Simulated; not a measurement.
# Hf3B2Al, r2SCAN: a self-consistent calculation at fixed positions

Program: an electronic-structure code (development build), plane waves with its own PAW datasets. The cell is a known structure type with other elements put in, at an estimated volume. It was generated, and needn't be a real material.

## Input

Lengths are in Å, energies in eV and positions fractional. Keys for the starting density, mixing and convergence are left out.

```yaml
crystal:
  lattice:
    - [5.532286, 0.0, 0.0]
    - [-2.766143, 4.791102, 0.0]
    - [0.0, 0.0, 3.07238]
  atoms:
    - { symbol: Hf, position: [0.5, 0.0, 0.5] }
    - { symbol: Hf, position: [0.5, 0.5, 0.5] }
    - { symbol: Hf, position: [0.0, 0.5, 0.5] }
    - { symbol: B, position: [0.3333, 0.6667, 0.0] }
    - { symbol: B, position: [0.6666, 0.3333, 0.0] }
    - { symbol: Al, position: [0.0, 0.0, 0.0] }
kpoints:
  mp_grid: { grid: [4, 4, 6], shift: [0.0, 0.0, 0.0] }
magnetization:
  spin_polarized: false
scf:
  occupations: { method: fermi_dirac }
  lower_state_search: "off"
hamiltonian:
  pseudopotentials: { kind: paw }
  xc: r2scan
basis:
  ecutwfc: 500
```

## Result

- Free energy: -48050.3337 eV per cell, -8008.3890 eV per atom (its zero depends on the PAW datasets)
- Energy extrapolated to zero smearing: -48050.2946 eV per cell
- Valence electrons: 87
- k-points at the start of the run: 28
- Spin: not polarised

Electrons near each atom are the smooth valence density's integral over a sphere (radii in Å: Hf 1.40, B 1.15, Al 1.40). The spheres may overlap, only waves up to 11 Å⁻¹ are summed, and the values aren't ionic charges.

| Atom | Electrons |
|---|---|
| Hf 1 | 24.78 |
| Hf 2 | 24.78 |
| Hf 3 | 24.78 |
| B 4 | 3.46 |
| B 5 | 3.46 |
| Al 6 | 1.90 |

Long-wave Fourier components of the smooth valence density, as its integral over the cell times exp(-iG·r), in electrons:

| h k l | d, Å | Re | Im |
|---|---|---|---|
| 0 1 0 | 4.791 | -22.7 | 0.00 |
| 1 0 0 | 4.791 | -22.7 | 0.00 |
| 1 -1 0 | 4.791 | -22.7 | 0.00 |
| 0 0 1 | 3.072 | -49.7 | 0.00 |
| 1 1 0 | 2.766 | -13.4 | 0.00 |
| 1 -2 0 | 2.766 | -13.4 | 0.00 |
| 2 -1 0 | 2.766 | -13.4 | 0.00 |
| 0 1 1 | 2.586 | 14.7 | 0.00 |
| 0 1 -1 | 2.586 | 14.7 | 0.00 |
| 1 0 1 | 2.586 | 14.7 | 0.00 |
| 1 0 -1 | 2.586 | 14.7 | 0.00 |
| 1 -1 1 | 2.586 | 14.7 | 0.00 |
| 1 -1 -1 | 2.586 | 14.7 | 0.00 |
| 0 2 0 | 2.396 | 43.0 | 0.00 |

This state isn't known to be the ground state.
